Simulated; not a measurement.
# Ag2Se2Cu, PBE +U with spin-orbit coupling: a self-consistent calculation at fixed positions

Program: an electronic-structure code (development build), plane waves with its own PAW datasets. The cell is a crystal's, with a point defect. It was generated, and needn't be a real material.

## Input

Lengths are in Å, energies in eV and positions fractional. Keys for the starting density, mixing and convergence are left out.

```yaml
crystal:
  lattice:
    - [-2.929917, 5.939089, 3.010305]
    - [2.953782, 0.023701, 2.986769]
    - [2.984993, 3.000837, -0.007509]
  atoms:
    - { symbol: Ag, position: [0.993076, 0.011909, 0.981495] }
    - { symbol: Ag, position: [0.497045, 0.518909, 0.999318] }
    - { symbol: Se, position: [0.119959, 0.326942, 0.307458] }
    - { symbol: Se, position: [0.614399, 0.856516, 0.292933] }
    - { symbol: Cu, position: [0.781628, 0.095042, 0.593152], spin: 1, spin_axis: [0.70523, 0.70897, -0.00177] }
kpoints:
  mp_grid: { grid: [3, 5, 5], shift: [0.0, 0.0, 0.0] }
magnetization:
  noncollinear: true
  spin_orbit: true
scf:
  occupations: { method: methfessel_paxton, width: 0.0298 }
hamiltonian:
  pseudopotentials: { kind: paw_fr }
  xc: pbe
  hubbard:
    projectors: all-electron-ortho-atomic
    sites: [{ species: Cu, l: d, u_eff: 1.34 }]
basis:
  ecutwfc: 420
```

## Result

- Free energy: -32749.1186 eV per cell, -6549.8237 eV per atom (its zero depends on the PAW datasets)
- Energy extrapolated to zero smearing: -32749.1185 eV per cell
- Valence electrons: 89
- k-points at the start of the run: 75
- Spin: spinor wavefunctions, with every site's spin moment under 0.01 μB

Electrons near each atom are the smooth valence density's integral over a sphere (radii in Å: Ag 1.40, Se 1.40, Cu 1.40). The spheres may overlap, only waves up to 11 Å⁻¹ are summed, and the values aren't ionic charges.

| Atom | Electrons |
|---|---|
| Ag 1 | 18.26 |
| Ag 2 | 18.18 |
| Se 3 | 15.21 |
| Se 4 | 15.24 |
| Cu 5 | 18.66 |

Eigenvalues of the Hubbard occupation matrices (spin and orbital together):

- Cu 5 3d: 0.96 0.96 0.97 0.97 0.99 0.99 0.99 0.99 1.00 1.00

Long-wave Fourier components of the smooth valence density, as its integral over the cell times exp(-iG·r), in electrons:

| h k l | d, Å | Re | Im |
|---|---|---|---|
| 1 0 0 | 6.865 | 3.22 | 17.6 |
| 1 0 1 | 3.608 | -12.0 | -7.77 |
| 0 1 0 | 3.595 | 14.9 | -9.37 |
| 0 1 1 | 3.587 | -6.73 | 15.9 |
| 0 0 1 | 3.463 | 7.39 | -12.2 |
| 1 1 1 | 3.451 | 13.7 | 20.5 |
| 2 0 0 | 3.433 | 15.6 | -15.7 |
| 1 -1 0 | 3.415 | 24.9 | 40.6 |
| 1 1 0 | 2.996 | 14.6 | 2.98 |
| 2 0 1 | 2.979 | 11.8 | -4.38 |
| 1 -1 -1 | 2.963 | 15.7 | -9.70 |
| 1 0 -1 | 2.748 | 4.69 | -13.7 |
| 2 1 1 | 2.746 | -0.40 | -11.3 |
| 2 -1 0 | 2.706 | -12.1 | -4.60 |

This state isn't known to be the ground state.
